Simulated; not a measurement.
# SnRb2I6, a composed functional: a self-consistent calculation at fixed positions

Program: an electronic-structure code (development build), plane waves with its own PAW datasets. The cell is strained, with displaced atoms. It was generated, and needn't be a real material.

## Input

Lengths are in Å, energies in eV and positions fractional. Keys for the starting density, mixing and convergence are left out.

```yaml
crystal:
  lattice:
    - [-0.031209, 6.017933, 5.866764]
    - [5.921731, -0.002823, 5.838378]
    - [5.923331, 5.991147, -0.004424]
  atoms:
    - { symbol: Sn, position: [0.984976, 0.007042, 0.00906] }
    - { symbol: Rb, position: [0.244341, 0.243723, 0.246803] }
    - { symbol: Rb, position: [0.740085, 0.74261, 0.748762] }
    - { symbol: I, position: [0.757383, 0.217393, 0.264284] }
    - { symbol: I, position: [0.241145, 0.784331, 0.241977] }
    - { symbol: I, position: [0.239413, 0.754855, 0.756918] }
    - { symbol: I, position: [0.761204, 0.257196, 0.735204] }
    - { symbol: I, position: [0.233145, 0.248859, 0.761858] }
    - { symbol: I, position: [0.760694, 0.737453, 0.259122] }
kpoints:
  mp_grid: { grid: [3, 3, 3], shift: [0.5, 0.0, 0.0] }
magnetization:
  spin_polarized: false
scf:
  occupations: { method: fermi_dirac, width: 0.0272 }
  lower_state_search: "off"
hamiltonian:
  pseudopotentials: { kind: paw }
  xc: { exchange: r2scan, correlation: pbe }
basis:
  ecutwfc: 500
```

## Result

- Free energy: -57768.4724 eV per cell, -6418.7192 eV per atom (its zero depends on the PAW datasets)
- Energy extrapolated to zero smearing: -57768.4724 eV per cell
- Valence electrons: 134
- k-points at the start of the run: 14
- Spin: not polarised

Electrons near each atom are the smooth valence density's integral over a sphere (radii in Å: Sn 1.40, Rb 1.40, I 1.40). The spheres may overlap, only waves up to 11 Å⁻¹ are summed, and the values aren't ionic charges.

| Atom | Electrons |
|---|---|
| Sn 1 | 11.97 |
| Rb 2 | 7.44 |
| Rb 3 | 7.43 |
| I 4 | 15.12 |
| I 5 | 15.10 |
| I 6 | 15.08 |
| I 7 | 15.08 |
| I 8 | 15.10 |
| I 9 | 15.09 |

Long-wave Fourier components of the smooth valence density, as the integral over the cell of the density times exp(-iG·r), in electrons:

| h k l | d, Å | Re | Im |
|---|---|---|---|
| 1 0 0 | 6.883 | 18.2 | 1.10 |
| 0 0 1 | 6.842 | 11.2 | -0.67 |
| 0 1 0 | 6.839 | 17.2 | -0.56 |
| 1 1 1 | 6.835 | 13.4 | 0.06 |
| 1 0 1 | 6.006 | 26.9 | -5.36 |
| 0 1 1 | 5.938 | 26.9 | -4.98 |
| 1 1 0 | 5.855 | 26.6 | -3.71 |
| 1 -1 0 | 4.233 | -3.52 | -0.30 |
| 1 1 2 | 4.212 | -4.37 | -0.24 |
| 2 1 1 | 4.201 | -4.11 | 5.20 |
| 0 1 -1 | 4.184 | -4.04 | 6.65 |
| 1 0 -1 | 4.181 | -4.16 | -4.20 |
| 1 2 1 | 4.157 | -4.49 | -7.68 |
| 2 0 1 | 3.620 | 13.9 | 0.84 |

This state isn't known to be the ground state.
